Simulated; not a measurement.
# Cl8Ag2Au2, r2SCAN: a self-consistent calculation at fixed positions

Program: an electronic-structure code (development build), plane waves with its own PAW datasets. The cell is strained, with displaced atoms. It was generated, and needn't be a real material.

## Input

Lengths are in Å, energies in eV and positions fractional. Keys for the starting density, mixing and convergence are left out.

```yaml
crystal:
  lattice:
    - [-0.025344, 4.090932, 0.015123]
    - [3.112129, -2.04416, 5.507465]
    - [10.198901, 1.962442, -5.495427]
  atoms:
    - { symbol: Cl, position: [0.292226, 0.131419, 0.14757] }
    - { symbol: Cl, position: [0.812029, 0.363079, 0.352231] }
    - { symbol: Cl, position: [0.695548, 0.869638, 0.856055] }
    - { symbol: Cl, position: [0.182099, 0.634234, 0.649617] }
    - { symbol: Cl, position: [0.228215, 0.321964, 0.910384] }
    - { symbol: Cl, position: [0.321875, 0.177619, 0.58802] }
    - { symbol: Cl, position: [0.779158, 0.671397, 0.084303] }
    - { symbol: Cl, position: [0.687091, 0.828034, 0.41244] }
    - { symbol: Ag, position: [0.745545, 0.247393, 0.749254] }
    - { symbol: Ag, position: [0.264329, 0.752042, 0.24633] }
    - { symbol: Au, position: [0.996561, 0.997866, 0.997817] }
    - { symbol: Au, position: [0.501079, 0.499833, 0.499137] }
kpoints:
  mp_grid: { grid: [5, 3, 2], shift: [0.0, 0.0, 0.0] }
magnetization:
  spin_polarized: false
scf:
  occupations: { method: cold, width: 0.0176 }
  lower_state_search: "off"
hamiltonian:
  pseudopotentials: { kind: paw }
  xc: r2scan
basis:
  ecutwfc: 500
```

## Result

- Free energy: -50209.3676 eV per cell, -4184.1140 eV per atom (its zero depends on the PAW datasets)
- Energy extrapolated to zero smearing: -50209.3676 eV per cell
- Valence electrons: 132
- k-points at the start of the run: 16
- Spin: not polarised

Electrons near each atom are the smooth valence density's integral over a sphere (radii in Å: Cl 1.28, Ag 1.40, Au 1.40). The spheres may overlap, only waves up to 11 Å⁻¹ are summed, and the values aren't ionic charges.

| Atom | Electrons |
|---|---|
| Cl 1 | 6.23 |
| Cl 2 | 6.20 |
| Cl 3 | 6.28 |
| Cl 4 | 6.19 |
| Cl 5 | 6.25 |
| Cl 6 | 6.25 |
| Cl 7 | 6.24 |
| Cl 8 | 6.23 |
| Ag 9 | 17.83 |
| Ag 10 | 17.81 |
| Au 11 | 18.10 |
| Au 12 | 17.99 |

Long-wave Fourier components of the smooth valence density, as its integral over the cell times exp(-iG·r), in electrons:

| h k l | d, Å | Re | Im |
|---|---|---|---|
| 0 0 1 | 11.597 | 0.56 | 0.31 |
| 0 1 0 | 6.325 | 0.75 | -0.10 |
| 0 0 2 | 5.799 | 3.34 | -0.04 |
| 0 1 1 | 5.595 | 62.9 | 1.08 |
| 0 1 -1 | 5.512 | 2.25 | 0.69 |
| 0 1 2 | 4.313 | 0.31 | 1.07 |
| 0 1 -2 | 4.237 | -0.94 | -0.06 |
| 0 0 3 | 3.866 | -0.49 | 0.41 |
| 1 -1 0 | 3.850 | 7.22 | 0.68 |
| 1 0 0 | 3.844 | -3.08 | 0.48 |
| 1 0 1 | 3.834 | 7.76 | 0.54 |
| 1 -1 1 | 3.826 | 2.72 | 0.14 |
| 1 -1 -1 | 3.503 | 14.0 | 0.29 |
| 1 0 -1 | 3.489 | 46.1 | -1.12 |

This state isn't known to be the ground state.
